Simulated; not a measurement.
# Ba2CaOsO6, PBE: a self-consistent calculation at fixed positions

Program: an electronic-structure code (development build), plane waves with its own PAW datasets. The cell is strained, with displaced atoms. It was generated, and needn't be a real material.

## Input

Lengths are in Å, energies in eV and positions fractional. Keys for the starting density, mixing and convergence are left out.

```yaml
crystal:
  lattice:
    - [-0.109848, 4.126789, 4.351696]
    - [4.174209, -0.084481, 4.326328]
    - [4.125405, 4.052618, -0.035677]
  atoms:
    - { symbol: Ba, position: [0.252153, 0.26692, 0.244501] }
    - { symbol: Ba, position: [0.762802, 0.724273, 0.768163] }
    - { symbol: Ca, position: [0.519049, 0.471076, 0.489334] }
    - { symbol: Os, position: [0.979386, 0.996189, 0.99402] }
    - { symbol: O, position: [0.754456, 0.206187, 0.253919] }
    - { symbol: O, position: [0.214741, 0.753324, 0.267494] }
    - { symbol: O, position: [0.231537, 0.772174, 0.747476] }
    - { symbol: O, position: [0.765183, 0.230822, 0.79731] }
    - { symbol: O, position: [0.227882, 0.261773, 0.75962] }
    - { symbol: O, position: [0.758151, 0.780891, 0.218646] }
kpoints:
  mp_grid: { grid: [4, 4, 4], shift: [0.0, 0.0, 0.0] }
magnetization:
  spin_polarized: false
scf:
  occupations: { method: fermi_dirac, width: 0.0385 }
  lower_state_search: "off"
hamiltonian:
  pseudopotentials: { kind: paw }
  xc: pbe
basis:
  ecutwfc: 420
```

## Result

- Free energy: -28511.4393 eV per cell, -2851.1439 eV per atom (its zero depends on the PAW datasets)
- Energy extrapolated to zero smearing: -28511.4200 eV per cell
- Valence electrons: 82
- k-points at the start of the run: 36
- Spin: not polarised

Electrons near each atom are the smooth valence density's integral over a sphere (radii in Å: Ba 1.40, Ca 1.40, Os 1.40, O 0.95). The spheres may overlap, only waves up to 11 Å⁻¹ are summed, and the values aren't ionic charges.

| Atom | Electrons |
|---|---|
| Ba 1 | 7.35 |
| Ba 2 | 7.36 |
| Ca 3 | 8.90 |
| Os 4 | 15.72 |
| O 5 | 5.70 |
| O 6 | 5.61 |
| O 7 | 5.62 |
| O 8 | 5.85 |
| O 9 | 5.59 |
| O 10 | 5.69 |

Long-wave Fourier components of the smooth valence density, as its integral over the cell times exp(-iG·r), in electrons:

| h k l | d, Å | Re | Im |
|---|---|---|---|
| 1 0 0 | 4.964 | 8.65 | 2.49 |
| 0 1 0 | 4.926 | 6.79 | -0.99 |
| 0 0 1 | 4.844 | 7.73 | -0.26 |
| 1 1 1 | 4.792 | 8.24 | 1.03 |
| 1 1 0 | 4.356 | 17.9 | 5.80 |
| 0 1 1 | 4.202 | 17.9 | -0.38 |
| 1 0 1 | 4.130 | 18.5 | 5.46 |
| 1 0 -1 | 3.046 | 12.3 | 1.86 |
| 1 -1 0 | 3.003 | 12.4 | 0.42 |
| 1 2 1 | 3.003 | 12.4 | 2.96 |
| 0 1 -1 | 3.001 | 12.6 | 1.18 |
| 2 1 1 | 2.993 | 12.2 | 3.49 |
| 1 1 2 | 2.891 | 11.9 | 4.36 |
| 2 1 0 | 2.623 | 2.05 | 2.84 |

This state isn't known to be the ground state.
